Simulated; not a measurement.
# Cd2Hg2O3, PBE: a self-consistent calculation at fixed positions

Program: an electronic-structure code (development build), plane waves with its own PAW datasets. The cell is a crystal's, with a point defect. It was generated, and needn't be a real material.

## Input

Lengths are in Å, energies in eV and positions fractional. Keys for the starting density, mixing and convergence are left out.

```yaml
crystal:
  lattice:
    - [3.148415, 5.351347, -0.031291]
    - [3.054412, -1.729928, 0.009512]
    - [0.135426, 0.036478, -6.057991]
  atoms:
    - { symbol: Cd, position: [0.001943, 0.087002, 0.99231] }
    - { symbol: Cd, position: [0.488943, 0.49503, 0.010477] }
    - { symbol: Hg, position: [0.294591, 0.766601, 0.511074] }
    - { symbol: Hg, position: [0.710217, 0.248941, 0.482424] }
    - { symbol: O, position: [0.171931, 0.473151, 0.275488] }
    - { symbol: O, position: [0.671373, 0.955988, 0.193466] }
    - { symbol: O, position: [0.828615, 0.478227, 0.799868] }
kpoints:
  mp_grid: { grid: [3, 5, 3], shift: [0.0, 0.0, 0.0] }
magnetization:
  spin_polarized: false
scf:
  occupations: { method: tetrahedron }
  lower_state_search: "off"
hamiltonian:
  pseudopotentials: { kind: paw }
  xc: pbe
basis:
  ecutwfc: 420
```

## Result

- Free energy: -45832.7506 eV per cell, -6547.5358 eV per atom (its zero depends on the PAW datasets)
- Valence electrons: 98
- k-points at the start of the run: 23
- Spin: not polarised

Electrons near each atom are the smooth valence density's integral over a sphere (radii in Å: Cd 1.40, Hg 1.40, O 0.95). The spheres may overlap, only waves up to 11 Å⁻¹ are summed, and the values aren't ionic charges.

| Atom | Electrons |
|---|---|
| Cd 1 | 18.59 |
| Cd 2 | 18.52 |
| Hg 3 | 18.68 |
| Hg 4 | 18.53 |
| O 5 | 5.55 |
| O 6 | 5.55 |
| O 7 | 5.51 |

Long-wave Fourier components of the smooth valence density, as its integral over the cell times exp(-iG·r), in electrons:

| h k l | d, Å | Re | Im |
|---|---|---|---|
| 1 0 0 | 6.207 | -6.54 | 3.59 |
| 0 0 1 | 6.058 | 3.42 | -6.45 |
| 1 0 1 | 4.382 | 5.81 | 6.68 |
| 1 0 -1 | 4.290 | 9.70 | -1.71 |
| 0 1 0 | 3.510 | -5.51 | -8.25 |
| 2 0 0 | 3.103 | -2.30 | -1.47 |
| 1 1 0 | 3.076 | 41.6 | -4.86 |
| 0 1 1 | 3.054 | -3.57 | -9.48 |
| 1 -1 0 | 3.034 | -4.46 | 11.6 |
| 0 0 2 | 3.029 | 40.1 | 1.56 |
| 0 1 -1 | 3.019 | -1.50 | -4.71 |
| 2 0 1 | 2.786 | 33.1 | 3.68 |
| 1 1 1 | 2.768 | 11.4 | -1.50 |
| 1 0 2 | 2.745 | -10.7 | 2.50 |

This state isn't known to be the ground state.
